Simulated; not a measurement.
# Sb2PtHf, a composed functional: a self-consistent calculation at fixed positions

Program: an electronic-structure code (development build), plane waves with its own PAW datasets. The cell is a known structure type with other elements put in, then strained and with its atoms displaced. It was generated, and needn't be a real material.

## Input

Lengths are in Å, energies in eV and positions fractional. Keys for the starting density, mixing and convergence are left out.

```yaml
crystal:
  lattice:
    - [-0.039681, 3.625552, 3.625349]
    - [3.602842, -0.021222, 3.60689]
    - [3.574728, 3.578979, 0.006892]
  atoms:
    - { symbol: Sb, position: [0.994127, 0.997753, 0.019774] }
    - { symbol: Sb, position: [0.760783, 0.737857, 0.747608] }
    - { symbol: Pt, position: [0.496445, 0.502782, 0.521849] }
    - { symbol: Hf, position: [0.252099, 0.237567, 0.252643] }
kpoints:
  mp_grid: { grid: [3, 3, 3], shift: [0, 0, 0] }
magnetization:
  spin_polarized: false
scf:
  occupations: { method: fermi_dirac, width: 0.0599 }
hamiltonian:
  pseudopotentials: { kind: paw }
  xc: { exchange: pbe, correlation: pbe, exx: { coeff: 0.212 } }
basis:
  ecutwfc: 420
```

## Result

The hybrid ran on the mesh above. Its free energy and density were then corrected to a 4×4×4 mesh, by adding the change that a PBE run showed between the two meshes.

- Free energy: -41216.8744 eV per cell, -10304.2186 eV per atom (its zero depends on the PAW datasets)
- Valence electrons: 74
- k-points at the start of the run: 14
- Spin: not polarised

Electrons near each atom are the smooth valence density's integral over a sphere (radii in Å: Sb 1.40, Pt 1.40, Hf 1.40). The spheres may overlap, only waves up to 11 Å⁻¹ are summed, and the values aren't ionic charges.

| Atom | Electrons |
|---|---|
| Sb 1 | 13.15 |
| Sb 2 | 12.94 |
| Pt 3 | 16.83 |
| Hf 4 | 23.61 |

Long-wave Fourier components of the smooth valence density, as its integral over the cell times exp(-iG·r), in electrons:

| h k l | d, Å | Re | Im |
|---|---|---|---|
| 1 0 0 | 4.210 | -2.22 | -9.44 |
| 0 1 0 | 4.182 | -1.90 | -9.07 |
| 1 1 1 | 4.149 | -3.34 | 10.4 |
| 0 0 1 | 4.138 | -3.12 | -8.96 |
| 1 1 0 | 3.613 | -6.42 | -0.75 |
| 1 0 1 | 3.612 | -6.55 | -1.26 |
| 0 1 1 | 3.608 | -6.59 | -5.21 |
| 1 -1 0 | 2.577 | 40.0 | -1.96 |
| 2 1 1 | 2.563 | 39.8 | -1.09 |
| 1 0 -1 | 2.557 | 39.5 | 2.12 |
| 1 2 1 | 2.549 | 39.4 | 0.86 |
| 0 1 -1 | 2.546 | 39.4 | 4.05 |
| 1 1 2 | 2.529 | 38.8 | -3.13 |
| 2 0 1 | 2.194 | -1.11 | 7.23 |

This state isn't known to be the ground state.
